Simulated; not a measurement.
# Br8PtHg2Rb2, PBE: a self-consistent calculation at fixed positions

Program: an electronic-structure code (development build), plane waves with its own PAW datasets. The cell is a known structure type with other elements put in, then strained and with its atoms displaced. It was generated, and needn't be a real material.

## Input

Lengths are in Å, energies in eV and positions fractional. Keys for the starting density, mixing and convergence are left out.

```yaml
crystal:
  lattice:
    - [5.919475, 3.547142, 0.004321]
    - [5.915067, -3.539781, -0.00097]
    - [3.411753, -0.005076, -9.644676]
  atoms:
    - { symbol: Br, position: [0.930342, 0.910091, 0.683795] }
    - { symbol: Br, position: [0.094374, 0.09824, 0.297812] }
    - { symbol: Pt, position: [0.993983, 0.987348, 0.991759] }
    - { symbol: Br, position: [0.359053, 0.358301, 0.500611] }
    - { symbol: Br, position: [0.667761, 0.637506, 0.484319] }
    - { symbol: Br, position: [0.896204, 0.366959, 0.86442] }
    - { symbol: Br, position: [0.623587, 0.099175, 0.144642] }
    - { symbol: Br, position: [0.09611, 0.639788, 0.131413] }
    - { symbol: Br, position: [0.387514, 0.878181, 0.865265] }
    - { symbol: Hg, position: [0.131185, 0.116882, 0.618413] }
    - { symbol: Hg, position: [0.868227, 0.889442, 0.380325] }
    - { symbol: Rb, position: [0.404355, 0.405899, 0.832408] }
    - { symbol: Rb, position: [0.614841, 0.591768, 0.158708] }
kpoints:
  mp_grid: { grid: [3, 3, 2], shift: [0.0, 0.5, 0.0] }
magnetization:
  spin_polarized: false
scf:
  occupations: { method: fermi_dirac, width: 0.1455 }
  lower_state_search: "off"
hamiltonian:
  pseudopotentials: { kind: paw }
  xc: pbe
basis:
  ecutwfc: 420
```

## Result

- Free energy: -68960.0074 eV per cell, -5304.6160 eV per atom (its zero depends on the PAW datasets)
- Energy extrapolated to zero smearing: -68960.0038 eV per cell
- Valence electrons: 132
- k-points at the start of the run: 10
- Spin: not polarised

Electrons near each atom are the smooth valence density's integral over a sphere (radii in Å: Br 1.40, Pt 1.40, Hg 1.40, Rb 1.40). The spheres may overlap, only waves up to 11 Å⁻¹ are summed, and the values aren't ionic charges.

| Atom | Electrons |
|---|---|
| Br 1 | 6.22 |
| Br 2 | 6.10 |
| Pt 3 | 17.12 |
| Br 4 | 6.02 |
| Br 5 | 6.05 |
| Br 6 | 6.17 |
| Br 7 | 6.13 |
| Br 8 | 6.27 |
| Br 9 | 6.12 |
| Hg 10 | 18.60 |
| Hg 11 | 18.54 |
| Rb 12 | 7.45 |
| Rb 13 | 7.46 |

Long-wave Fourier components of the smooth valence density, as its integral over the cell times exp(-iG·r), in electrons:

| h k l | d, Å | Re | Im |
|---|---|---|---|
| 0 0 1 | 9.646 | -2.82 | -0.03 |
| 1 0 0 | 5.987 | 32.4 | 1.58 |
| 0 1 0 | 5.978 | 33.5 | 1.07 |
| 1 1 1 | 5.727 | 35.5 | 3.09 |
| 1 1 0 | 5.579 | 20.2 | 1.14 |
| 0 1 1 | 5.547 | 11.9 | 2.21 |
| 1 0 1 | 5.547 | 16.9 | 1.22 |
| 0 0 2 | 4.823 | 10.7 | 1.38 |
| 1 0 -1 | 4.725 | -23.0 | 0.20 |
| 0 1 -1 | 4.716 | -21.3 | 2.35 |
| 1 1 2 | 4.457 | -10.2 | 3.42 |
| 1 1 -1 | 4.254 | -2.38 | -1.34 |
| 0 1 2 | 4.134 | -2.99 | 2.43 |
| 1 0 2 | 4.131 | -4.53 | 0.53 |

This state isn't known to be the ground state.
